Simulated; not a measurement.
# PdCo, r2SCANh: a self-consistent calculation at fixed positions

Program: an electronic-structure code (development build), plane waves with its own PAW datasets. The cell is a known structure type with other elements put in, at an estimated volume. It was generated, and needn't be a real material.

## Input

Lengths are in Å, energies in eV and positions fractional. Keys for the starting density, mixing and convergence are left out.

```yaml
crystal:
  lattice:
    - [2.623849, 0.0, 0.0]
    - [0.0, 2.623849, 0.0]
    - [0.0, 0.0, 3.59207]
  atoms:
    - { symbol: Pd, position: [0.5, 0.5, 0.5], spin: 0.7 }
    - { symbol: Co, position: [0.0, 0.0, 0.0], spin: -2.1 }
  symmetry: { detect: false, time_reversal: true }
kpoints:
  mp_grid: { grid: [4, 4, 3], shift: [0, 0, 0] }
magnetization:
  spin_polarized: true
scf:
  occupations: { method: fermi_dirac }
hamiltonian:
  pseudopotentials: { kind: paw }
  xc: r2scanh
basis:
  ecutwfc: 500
```

## Result

- Free energy: -12115.7299 eV per cell, -6057.8649 eV per atom (its zero depends on the PAW datasets)
- Energy extrapolated to zero smearing: -12115.7253 eV per cell
- Valence electrons: 35
- k-points at the start of the run: 26
- Spin: collinear
- Total spin moment of the cell: about -2.5 μB

Electrons near each atom are the smooth valence density's integral over a sphere (radii in Å: Pd 1.40, Co 1.39). The spheres may overlap, only waves up to 11 Å⁻¹ are summed, and the values aren't ionic charges. The spin moments are the program's own, from other spheres that don't overlap.

| Atom | Electrons | Spin moment, μB |
|---|---|---|
| Pd 1 | 17.75 | -0.30 |
| Co 2 | 16.74 | -2.27 |

Long-wave Fourier components of the smooth valence density, as the integral over the cell of the density times exp(-iG·r), in electrons:

| h k l | d, Å | Re | Im |
|---|---|---|---|
| 0 0 1 | 3.592 | 0.40 | 0.00 |
| 0 1 0 | 2.624 | 1.30 | 0.00 |
| 1 0 0 | 2.624 | 1.26 | 0.00 |
| 0 1 1 | 2.119 | 18.1 | 0.00 |
| 0 1 -1 | 2.119 | 18.0 | 0.00 |
| 1 0 1 | 2.119 | 18.0 | 0.00 |
| 1 0 -1 | 2.119 | 18.0 | 0.00 |
| 1 1 0 | 1.855 | 15.5 | 0.00 |
| 1 -1 0 | 1.855 | 15.5 | 0.00 |
| 0 0 2 | 1.796 | 14.8 | 0.00 |
| 1 1 1 | 1.648 | 2.73 | 0.00 |
| 1 1 -1 | 1.648 | 2.67 | 0.00 |
| 1 -1 1 | 1.648 | 2.67 | 0.00 |
| 1 -1 -1 | 1.648 | 2.72 | 0.00 |

This state isn't known to be the ground state.
